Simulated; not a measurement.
# Au2Cl6Cs2, PBE: a self-consistent calculation at fixed positions

Program: an electronic-structure code (development build), plane waves with its own PAW datasets. The cell matches entry 2310081 of the Crystallography Open Database, at 1.021 times its volume per atom.

## Input

Lengths are in Å, energies in eV and positions fractional. Keys for the starting density, mixing and convergence are left out.

```yaml
crystal:
  lattice:
    - [0.0, 7.380329, 0.0]
    - [7.380329, 0.0, 0.0]
    - [3.690165, 3.690165, -5.366597]
  atoms:
    - { symbol: Au, position: [0.5, 0.5, 0.0] }
    - { symbol: Cl, position: [0.225, 0.225, 0.55] }
    - { symbol: Cl, position: [0.775, 0.775, 0.45] }
    - { symbol: Cs, position: [0.75, 0.25, 0.5] }
    - { symbol: Cs, position: [0.25, 0.75, 0.5] }
    - { symbol: Cl, position: [0.273, 0.273, 0.0] }
    - { symbol: Cl, position: [0.273, 0.727, 0.0] }
    - { symbol: Cl, position: [0.727, 0.727, 0.0] }
    - { symbol: Cl, position: [0.727, 0.273, 0.0] }
    - { symbol: Au, position: [0.0, 0.0, 0.0] }
kpoints:
  mp_grid: { grid: [3, 3, 4], shift: [0.5, 0.5, 0.5] }
magnetization:
  spin_polarized: false
scf:
  occupations: { method: fermi_dirac }
  lower_state_search: "off"
hamiltonian:
  pseudopotentials: { kind: paw }
  xc: pbe
basis:
  ecutwfc: 420
```

## Result

- Free energy: -44127.6507 eV per cell, -4412.7651 eV per atom (its zero depends on the PAW datasets)
- Energy extrapolated to zero smearing: -44127.6480 eV per cell
- Valence electrons: 98
- k-points at the start of the run: 12
- Spin: not polarised

Electrons near each atom are the smooth valence density's integral over a sphere (radii in Å: Au 1.40, Cl 1.28, Cs 1.40). The spheres may overlap, only waves up to 11 Å⁻¹ are summed, and the values aren't ionic charges.

| Atom | Electrons |
|---|---|
| Au 1 | 17.89 |
| Cl 2 | 6.21 |
| Cl 3 | 6.21 |
| Cs 4 | 6.68 |
| Cs 5 | 6.68 |
| Cl 6 | 6.21 |
| Cl 7 | 6.21 |
| Cl 8 | 6.21 |
| Cl 9 | 6.21 |
| Au 10 | 17.70 |

Long-wave Fourier components of the smooth valence density, as its integral over the cell times exp(-iG·r), in electrons:

| h k l | d, Å | Re | Im |
|---|---|---|---|
| 0 1 1 | 6.081 | -1.50 | 0.00 |
| 1 0 0 | 6.081 | -1.50 | 0.00 |
| 0 1 0 | 6.081 | -1.50 | 0.00 |
| 1 0 1 | 6.081 | -1.50 | 0.00 |
| 0 0 1 | 5.367 | 31.7 | 0.00 |
| 1 1 1 | 5.219 | 31.5 | 0.00 |
| 1 -1 0 | 5.219 | 31.5 | 0.00 |
| 1 1 2 | 3.741 | 27.6 | 0.00 |
| 1 -1 -1 | 3.741 | 27.6 | 0.00 |
| 1 1 0 | 3.741 | 27.6 | 0.00 |
| 1 -1 1 | 3.741 | 27.6 | 0.00 |
| 0 2 1 | 3.690 | 27.3 | 0.00 |
| 2 0 1 | 3.690 | 27.3 | 0.00 |
| 0 1 2 | 3.219 | -5.62 | 0.00 |

This state isn't known to be the ground state.
